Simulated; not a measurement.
# NiBr2, r2SCAN with spin-orbit coupling: a self-consistent calculation at fixed positions

Program: an electronic-structure code (development build), plane waves with its own PAW datasets. The cell is a known structure type with other elements put in, then strained and with its atoms displaced. It was generated, and needn't be a real material.

## Input

Lengths are in Å, energies in eV and positions fractional. Keys for the starting density, mixing and convergence are left out.

```yaml
crystal:
  lattice:
    - [3.733895, -0.032678, -0.010097]
    - [-1.892961, 1.045161, 6.265681]
    - [1.895248, -3.172113, 0.007136]
  atoms:
    - { symbol: Ni, position: [0.994792, 0.979084, 0.011478], spin: 2, spin_axis: [0.5129, -0.85845, 0.00193] }
    - { symbol: Br, position: [0.244965, 0.828698, 0.320659] }
    - { symbol: Br, position: [0.812272, 0.255554, 0.693169] }
kpoints:
  mp_grid: { grid: [6, 3, 6], shift: [0.5, 0.0, 0.0] }
magnetization:
  noncollinear: true
  spin_orbit: true
scf:
  occupations: { method: methfessel_paxton, width: 0.0125 }
hamiltonian:
  pseudopotentials: { kind: paw_fr }
  xc: r2scan
basis:
  ecutwfc: 500
```

## Result

- Free energy: -11423.9729 eV per cell, -3807.9910 eV per atom (its zero depends on the PAW datasets)
- Energy extrapolated to zero smearing: -11423.9729 eV per cell
- Valence electrons: 32
- k-points at the start of the run: 108
- Spin: spinor wavefunctions
- Total spin moment of the cell: about (1.0, -1.7, 0.0) μB

Electrons near each atom are the smooth valence density's integral over a sphere (radii in Å: Ni 1.38, Br 1.40). The spheres may overlap, only waves up to 11 Å⁻¹ are summed, and the values aren't ionic charges. The spin moments are the program's own, under a smooth weight round each atom that overlaps its neighbours', so an atom can show some of a neighbour's spin and they needn't add up to the total.

| Atom | Electrons | Spin moment (x, y, z), μB |
|---|---|---|
| Ni 1 | 17.49 | 0.74, -1.24, 0.00 |
| Br 2 | 6.34 | 0.09, -0.14, 0.00 |
| Br 3 | 6.07 | 0.10, -0.18, 0.00 |

Long-wave Fourier components of the smooth valence density, as the integral over the cell of the density times exp(-iG·r), in electrons:

| h k l | d, Å | Re | Im |
|---|---|---|---|
| 0 1 0 | 6.264 | 18.9 | 1.39 |
| 1 -1 1 | 3.192 | 13.4 | -2.36 |
| 1 0 0 | 3.139 | 15.0 | 0.21 |
| 0 2 0 | 3.132 | 8.54 | 6.34 |
| 0 0 1 | 3.116 | 11.3 | -0.89 |
| 1 0 1 | 3.061 | 7.91 | 0.76 |
| 1 -1 0 | 3.027 | 8.25 | -1.79 |
| 0 1 -1 | 2.984 | 7.70 | 3.97 |
| 1 -2 1 | 2.667 | 16.2 | -2.56 |
| 0 1 1 | 2.629 | 15.9 | -0.26 |
| 1 1 0 | 2.628 | 16.3 | 0.29 |
| 1 1 1 | 2.452 | 10.7 | 1.84 |
| 1 -2 0 | 2.442 | 9.64 | -3.53 |
| 0 2 -1 | 2.408 | 11.1 | 4.08 |

This state isn't known to be the ground state.
